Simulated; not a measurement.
# Sn2Au2Mg2, LDA: a self-consistent calculation at fixed positions

Program: an electronic-structure code (development build), plane waves with its own PAW datasets. The cell is strained, with displaced atoms. It was generated, and needn't be a real material.

## Input

Lengths are in Å, energies in eV and positions fractional. Keys for the starting density, mixing and convergence are left out.

```yaml
crystal:
  lattice:
    - [-3.20025, 6.383469, 3.287729]
    - [3.246219, 0.000702, 3.332294]
    - [3.196969, 3.165119, 0.049951]
  atoms:
    - { symbol: Sn, position: [0.000183, 0.006021, 0.998996] }
    - { symbol: Sn, position: [0.50274, 0.499611, 0.009879] }
    - { symbol: Au, position: [0.122032, 0.363622, 0.260408] }
    - { symbol: Au, position: [0.628425, 0.889647, 0.241482] }
    - { symbol: Mg, position: [0.249971, 0.753735, 0.496373] }
    - { symbol: Mg, position: [0.746656, 0.262417, 0.500874] }
kpoints:
  mp_grid: { grid: [3, 5, 5], shift: [0.5, 0.5, 0.5] }
magnetization:
  spin_polarized: false
scf:
  occupations: { method: cold, width: 0.2756 }
  lower_state_search: "off"
hamiltonian:
  pseudopotentials: { kind: paw }
  xc: lda
basis:
  ecutwfc: 420
```

## Result

- Free energy: -41295.0215 eV per cell, -6882.5036 eV per atom (its zero depends on the PAW datasets)
- Energy extrapolated to zero smearing: -41295.0252 eV per cell
- Valence electrons: 86
- k-points at the start of the run: 38
- Spin: not polarised

Electrons near each atom are the smooth valence density's integral over a sphere (radii in Å: Sn 1.40, Au 1.40, Mg 1.40). The spheres may overlap, only waves up to 11 Å⁻¹ are summed, and the values aren't ionic charges.

| Atom | Electrons |
|---|---|
| Sn 1 | 12.32 |
| Sn 2 | 12.31 |
| Au 3 | 18.00 |
| Au 4 | 18.01 |
| Mg 5 | 8.93 |
| Mg 6 | 8.97 |

Long-wave Fourier components of the smooth valence density, as its integral over the cell times exp(-iG·r), in electrons:

| h k l | d, Å | Re | Im |
|---|---|---|---|
| 1 0 0 | 7.440 | 0.31 | 0.70 |
| 0 1 0 | 3.969 | 1.20 | -2.05 |
| 0 1 1 | 3.893 | 0.21 | -0.18 |
| 1 0 1 | 3.824 | -0.81 | 1.60 |
| 1 1 1 | 3.753 | 4.25 | 27.0 |
| 1 -1 0 | 3.753 | 3.58 | 26.8 |
| 2 0 0 | 3.720 | 3.65 | -28.1 |
| 0 0 1 | 3.678 | 3.48 | -27.9 |
| 1 1 0 | 3.296 | 7.11 | -0.76 |
| 1 -1 -1 | 3.209 | 6.94 | 1.03 |
| 2 0 1 | 3.178 | 6.96 | -0.14 |
| 2 1 1 | 2.986 | -1.27 | 1.54 |
| 2 -1 0 | 2.953 | 1.36 | -0.06 |
| 1 0 -1 | 2.941 | -0.96 | 0.87 |

This state isn't known to be the ground state.
